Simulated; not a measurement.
# FeSb2, PBE with spin-orbit coupling: a self-consistent calculation at fixed positions

Program: an electronic-structure code (development build), plane waves with its own PAW datasets. The cell is a known structure type with other elements put in, then strained and with its atoms displaced. It was generated, and needn't be a real material.

## Input

Lengths are in Å, energies in eV and positions fractional. Keys for the starting density, mixing and convergence are left out.

```yaml
crystal:
  lattice:
    - [3.695278, -0.008024, 0.008541]
    - [-1.854588, 3.173284, -0.012777]
    - [0.014091, -0.016204, 6.050044]
  atoms:
    - { symbol: Fe, position: [0.988106, 0.00974, 0.995308] }
    - { symbol: Sb, position: [0.357431, 0.609289, 0.26773] }
    - { symbol: Sb, position: [0.711262, 0.360337, 0.751831] }
kpoints:
  mp_grid: { grid: [6, 6, 3], shift: [0.0, 0.5, 0.5] }
magnetization:
  noncollinear: true
  spin_orbit: true
scf:
  occupations: { method: fermi_dirac }
hamiltonian:
  pseudopotentials: { kind: paw_fr }
  xc: pbe
basis:
  ecutwfc: 420
```

## Result

- Free energy: -17453.5862 eV per cell, -5817.8621 eV per atom (its zero depends on the PAW datasets)
- Energy extrapolated to zero smearing: -17453.5216 eV per cell
- Valence electrons: 46
- k-points at the start of the run: 54
- Spin: spinor wavefunctions, with every site's spin moment under 0.01 μB

Electrons near each atom are the smooth valence density's integral over a sphere (radii in Å: Fe 1.40, Sb 1.40). The spheres may overlap, only waves up to 11 Å⁻¹ are summed, and the values aren't ionic charges.

| Atom | Electrons |
|---|---|
| Fe 1 | 15.82 |
| Sb 2 | 13.03 |
| Sb 3 | 13.09 |

Long-wave Fourier components of the smooth valence density, as its integral over the cell times exp(-iG·r), in electrons:

| h k l | d, Å | Re | Im |
|---|---|---|---|
| 0 0 1 | 6.050 | 13.3 | 0.52 |
| 1 -1 0 | 3.198 | 6.17 | 3.47 |
| 1 0 0 | 3.186 | 3.82 | 2.68 |
| 0 1 0 | 3.169 | -1.22 | -1.99 |
| 0 0 2 | 3.025 | -6.06 | 2.86 |
| 1 -1 1 | 2.835 | 26.0 | -4.04 |
| 1 0 1 | 2.821 | -3.11 | 5.19 |
| 1 -1 -1 | 2.820 | -4.17 | 5.06 |
| 1 0 -1 | 2.818 | 26.2 | -1.83 |
| 0 1 -1 | 2.813 | -0.06 | -2.77 |
| 0 1 1 | 2.801 | 23.2 | 0.04 |
| 1 -1 2 | 2.205 | 11.6 | 0.51 |
| 1 0 2 | 2.195 | 15.6 | -1.06 |
| 0 1 -2 | 2.194 | 18.9 | 1.09 |

A later search on this cell and these settings reached a state 61 meV per atom lower, so the state above isn't the ground state.
